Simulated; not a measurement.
# TlSc3B, r2SCAN: a self-consistent calculation at fixed positions

Program: an electronic-structure code (development build), plane waves with its own PAW datasets. The cell is a slab in vacuum. It was generated, and needn't be a real material.

## Input

Lengths are in Å, energies in eV and positions fractional. Keys for the starting density, mixing and convergence are left out.

```yaml
crystal:
  lattice:
    - [4.44032, 0.0, 0.0]
    - [-0.027874, 4.422561, 0.0]
    - [0.0, 0.0, 19.31740994]
  atoms:
    - { symbol: Tl, position: [0.985166, 0.011345, 0.44001758] }
    - { symbol: Sc, position: [0.002927, 0.526278, 0.55998242] }
    - { symbol: Sc, position: [0.508057, 0.015811, 0.55821974] }
    - { symbol: Sc, position: [0.502468, 0.494351, 0.44369266] }
    - { symbol: B, position: [0.502878, 0.507433, 0.55995493] }
kpoints:
  mp_grid: { grid: [4, 4, 1], shift: [0.0, 0.5, 0.0] }
magnetization:
  spin_polarized: false
scf:
  occupations: { method: fermi_dirac }
  lower_state_search: "off"
hamiltonian:
  pseudopotentials: { kind: paw }
  xc: r2scan
efield:
  axis: 3
  dipole_correction: true
basis:
  ecutwfc: 500
```

## Result

- Free energy: -18035.5436 eV per cell, -3607.1087 eV per atom (its zero depends on the PAW datasets)
- Energy extrapolated to zero smearing: -18035.4839 eV per cell
- Valence electrons: 49
- k-points at the start of the run: 8
- Spin: not polarised

Electrons near each atom are the smooth valence density's integral over a sphere (radii in Å: Tl 1.40, Sc 1.40, B 1.15). The spheres may overlap, only waves up to 11 Å⁻¹ are summed, and the values aren't ionic charges.

| Atom | Electrons |
|---|---|
| Tl 1 | 11.42 |
| Sc 2 | 9.69 |
| Sc 3 | 9.72 |
| Sc 4 | 9.50 |
| B 5 | 3.05 |

Long-wave Fourier components of the smooth valence density, as its integral over the cell times exp(-iG·r), in electrons:

| h k l | d, Å | Re | Im |
|---|---|---|---|
| 0 0 1 | 19.317 | -44.9 | 0.49 |
| 0 0 2 | 9.659 | 33.9 | -0.84 |
| 0 0 3 | 6.439 | -19.1 | 1.01 |
| 0 0 4 | 4.829 | 3.96 | -1.03 |
| 1 0 0 | 4.440 | -0.96 | 1.33 |
| 0 1 0 | 4.423 | -0.84 | -0.35 |
| 1 0 1 | 4.327 | 1.27 | -2.83 |
| 1 0 -1 | 4.327 | 0.75 | 0.39 |
| 0 1 1 | 4.311 | 0.25 | -1.43 |
| 0 1 -1 | 4.311 | 1.42 | 2.07 |
| 1 0 2 | 4.034 | -1.56 | 3.63 |
| 1 0 -2 | 4.034 | -0.64 | -1.78 |
| 0 1 2 | 4.021 | 0.25 | 2.66 |
| 0 1 -2 | 4.021 | -1.83 | -3.16 |

This state isn't known to be the ground state.
